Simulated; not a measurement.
# Au2Sr2Sb2, r2SCAN: a self-consistent calculation at fixed positions

Program: an electronic-structure code (development build), plane waves with its own PAW datasets. The cell matches entry 1510286 of the Crystallography Open Database, at 1.041 times its volume per atom.

## Input

Lengths are in Å, energies in eV and positions fractional. Keys for the starting density, mixing and convergence are left out.

```yaml
crystal:
  lattice:
    - [2.367358, 4.100384, 0.0]
    - [-2.367358, 4.100384, 0.0]
    - [0.0, 0.0, 8.812734]
  atoms:
    - { symbol: Au, position: [0.0, 0.0, 0.0] }
    - { symbol: Au, position: [0.0, 0.0, 0.5] }
    - { symbol: Sr, position: [0.3333, 0.3334, 0.25] }
    - { symbol: Sr, position: [0.6666, 0.6667, 0.75] }
    - { symbol: Sb, position: [0.3333, 0.3334, 0.75] }
    - { symbol: Sb, position: [0.6666, 0.6667, 0.25] }
kpoints:
  mp_grid: { grid: [5, 5, 2], shift: [0.0, 0.0, 0.0] }
magnetization:
  spin_polarized: false
scf:
  occupations: { method: gaussian, width: 0.0899 }
  lower_state_search: "off"
hamiltonian:
  pseudopotentials: { kind: paw }
  xc: r2scan
basis:
  ecutwfc: 500
```

## Result

- Free energy: -46433.8014 eV per cell, -7738.9669 eV per atom (its zero depends on the PAW datasets)
- Energy extrapolated to zero smearing: -46433.7937 eV per cell
- Valence electrons: 88
- k-points at the start of the run: 18
- Spin: not polarised

Electrons near each atom are the smooth valence density's integral over a sphere (radii in Å: Au 1.40, Sr 1.40, Sb 1.40). The spheres may overlap, only waves up to 11 Å⁻¹ are summed, and the values aren't ionic charges.

| Atom | Electrons |
|---|---|
| Au 1 | 17.68 |
| Au 2 | 17.68 |
| Sr 3 | 8.29 |
| Sr 4 | 8.29 |
| Sb 5 | 13.28 |
| Sb 6 | 13.28 |

Long-wave Fourier components of the smooth valence density, as its integral over the cell times exp(-iG·r), in electrons:

| h k l | d, Å | Re | Im |
|---|---|---|---|
| 0 0 2 | 4.406 | -6.21 | 0.00 |
| 0 1 0 | 4.100 | 11.9 | 0.01 |
| 1 0 0 | 4.100 | 11.9 | -0.01 |
| 1 1 0 | 4.100 | 11.9 | 0.00 |
| 0 1 1 | 3.718 | 8.13 | 0.00 |
| 0 1 -1 | 3.718 | -8.13 | 0.00 |
| 1 0 1 | 3.718 | 8.13 | 0.00 |
| 1 0 -1 | 3.718 | -8.13 | 0.00 |
| 1 1 1 | 3.718 | -8.14 | 0.00 |
| 1 1 -1 | 3.718 | 8.14 | 0.00 |
| 0 1 2 | 3.002 | 37.1 | 0.00 |
| 0 1 -2 | 3.002 | 37.1 | 0.00 |
| 1 0 2 | 3.002 | 37.1 | 0.00 |
| 1 0 -2 | 3.002 | 37.1 | 0.00 |

This state isn't known to be the ground state.
